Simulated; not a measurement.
# O4H2Cr2, r2SCAN with spin-orbit coupling: a self-consistent calculation at fixed positions

Program: an electronic-structure code (development build), plane waves with its own PAW datasets. The cell matches entry 1534363 of the Crystallography Open Database, at 1.012 times its volume per atom.

## Input

Lengths are in Å, energies in eV and positions fractional. Keys for the starting density, mixing and convergence are left out.

```yaml
crystal:
  lattice:
    - [4.893139, 0.0, 0.0]
    - [0.0, 4.349903, 0.0]
    - [0.0, 0.0, 2.975245]
  atoms:
    - { symbol: O, position: [0.616, 0.991, 0.0] }
    - { symbol: O, position: [0.116, 0.009, 0.5] }
    - { symbol: H, position: [0.492, 0.178, 0.0] }
    - { symbol: H, position: [0.992, 0.822, 0.5] }
    - { symbol: Cr, position: [0.0, 0.25, 0.0], spin: 3, spin_axis: [0.0, 0.0, 1.0] }
    - { symbol: Cr, position: [0.5, 0.75, 0.5], spin: -3, spin_axis: [0.0, 0.0, 1.0] }
    - { symbol: O, position: [0.306, 0.486, 0.0] }
    - { symbol: O, position: [0.806, 0.514, 0.5] }
kpoints:
  mp_grid: { grid: [4, 4, 6], shift: [0.5, 0.5, 0.5] }
magnetization:
  noncollinear: true
  spin_orbit: true
scf:
  occupations: { method: fermi_dirac }
hamiltonian:
  pseudopotentials: { kind: paw_fr }
  xc: r2scan
basis:
  ecutwfc: 500
```

## Result

- Free energy: -9073.5292 eV per cell, -1134.1912 eV per atom (its zero depends on the PAW datasets)
- Energy extrapolated to zero smearing: -9073.5292 eV per cell
- Valence electrons: 54
- k-points at the start of the run: 24
- Spin: spinor wavefunctions
- Total spin moment of the cell: about (0.0, 0.0, 0.0) μB

Electrons near each atom are the smooth valence density's integral over a sphere (radii in Å: O 0.95, H 0.66, Cr 1.40). The spheres may overlap, only waves up to 11 Å⁻¹ are summed, and the values aren't ionic charges. The spin moments are the program's own, under a smooth weight round each atom that overlaps its neighbours', so an atom can show some of a neighbour's spin and they needn't add up to the total.

| Atom | Electrons | Spin moment (x, y, z), μB |
|---|---|---|
| O 1 | 5.98 | 0.00, 0.00, -0.28 |
| O 2 | 5.98 | 0.00, 0.00, 0.28 |
| H 3 | 0.96 | 0.00, 0.00, -0.03 |
| H 4 | 0.96 | 0.00, 0.00, 0.03 |
| Cr 5 | 14.20 | 0.00, 0.00, 2.50 |
| Cr 6 | 14.20 | 0.00, 0.00, -2.50 |
| O 7 | 5.78 | 0.00, 0.00, 0.10 |
| O 8 | 5.78 | 0.00, 0.00, -0.10 |

Long-wave Fourier components of the smooth valence density, as the integral over the cell of the density times exp(-iG·r), in electrons:

| h k l | d, Å | Re | Im |
|---|---|---|---|
| 0 1 0 | 4.350 | 0.47 | 0.00 |
| 1 1 0 | 3.251 | -1.18 | -18.5 |
| 1 -1 0 | 3.251 | 1.18 | 18.5 |
| 1 0 1 | 2.542 | 6.99 | -2.26 |
| 1 0 -1 | 2.542 | 6.99 | -2.26 |
| 0 1 1 | 2.456 | 0.00 | -17.1 |
| 0 1 -1 | 2.456 | 0.00 | -17.1 |
| 2 0 0 | 2.447 | 11.8 | -2.64 |
| 1 1 1 | 2.195 | -3.13 | 11.0 |
| 1 1 -1 | 2.195 | -3.13 | 11.0 |
| 1 -1 1 | 2.195 | -3.13 | 11.0 |
| 1 -1 -1 | 2.195 | -3.13 | 11.0 |
| 0 2 0 | 2.175 | -1.43 | 0.00 |
| 2 1 0 | 2.132 | 6.16 | -10.8 |

This state isn't known to be the ground state.
